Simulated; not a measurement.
# Sn4Sr2Cu2O, a composed functional: a self-consistent calculation at fixed positions

Program: an electronic-structure code (development build), plane waves with its own PAW datasets. The cell is a crystal's, with a point defect. It was generated, and needn't be a real material.

## Input

Lengths are in Å, energies in eV and positions fractional. Keys for the starting density, mixing and convergence are left out.

```yaml
crystal:
  lattice:
    - [4.817144, 0.092719, 0.036941]
    - [2.210251, -9.871208, 0.119314]
    - [-0.036537, 0.046631, -4.597138]
  atoms:
    - { symbol: Sn, position: [0.05694, 0.908137, 0.750798] }
    - { symbol: Sn, position: [0.958861, 0.084025, 0.252815] }
    - { symbol: Sr, position: [0.392476, 0.221341, 0.753117] }
    - { symbol: Sr, position: [0.606712, 0.780265, 0.256992] }
    - { symbol: Sn, position: [0.746062, 0.499199, 0.753371] }
    - { symbol: Sn, position: [0.25627, 0.502093, 0.255702] }
    - { symbol: Cu, position: [0.173112, 0.656811, 0.74467] }
    - { symbol: Cu, position: [0.821019, 0.344402, 0.252794] }
    - { symbol: O, position: [0.500014, 0.957055, 0.811264] }
kpoints:
  mp_grid: { grid: [4, 2, 4], shift: [0.5, 0.0, 0.5] }
magnetization:
  spin_polarized: false
scf:
  occupations: { method: fermi_dirac }
  lower_state_search: "off"
hamiltonian:
  pseudopotentials: { kind: paw }
  xc: { exchange: r2scan, correlation: pbe }
total_charge: 2
basis:
  ecutwfc: 500
```

## Result

- Free energy: -45114.0564 eV per cell, -5012.6729 eV per atom (its zero depends on the PAW datasets)
- Energy extrapolated to zero smearing: -45113.9911 eV per cell
- Valence electrons: 118
- k-points at the start of the run: 16
- Spin: not polarised

Electrons near each atom are the smooth valence density's integral over a sphere (radii in Å: Sn 1.40, Sr 1.40, Cu 1.40, O 0.95). The spheres may overlap, only waves up to 11 Å⁻¹ are summed, and the values aren't ionic charges.

| Atom | Electrons |
|---|---|
| Sn 1 | 12.15 |
| Sn 2 | 12.13 |
| Sr 3 | 7.92 |
| Sr 4 | 7.90 |
| Sn 5 | 12.06 |
| Sn 6 | 12.06 |
| Cu 7 | 18.39 |
| Cu 8 | 18.33 |
| O 9 | 5.51 |

Long-wave Fourier components of the smooth valence density, as its integral over the cell times exp(-iG·r), in electrons:

| h k l | d, Å | Re | Im |
|---|---|---|---|
| 0 1 0 | 9.910 | -15.4 | 2.31 |
| 0 2 0 | 4.955 | 10.6 | 3.42 |
| 1 0 0 | 4.721 | 19.0 | -0.72 |
| 1 1 0 | 4.636 | 23.0 | -1.71 |
| 0 0 1 | 4.596 | 0.77 | 5.14 |
| 0 1 -1 | 4.203 | 29.2 | -4.54 |
| 0 1 1 | 4.137 | -24.3 | 4.58 |
| 1 -1 0 | 3.966 | -18.1 | -0.19 |
| 1 2 0 | 3.820 | -17.9 | -3.05 |
| 0 2 -1 | 3.405 | -11.8 | -1.63 |
| 0 2 1 | 3.335 | 15.4 | 4.07 |
| 1 0 -1 | 3.311 | -23.4 | 4.63 |
| 0 3 0 | 3.303 | 8.76 | 3.33 |
| 1 1 -1 | 3.298 | 16.3 | 3.91 |

This state isn't known to be the ground state.
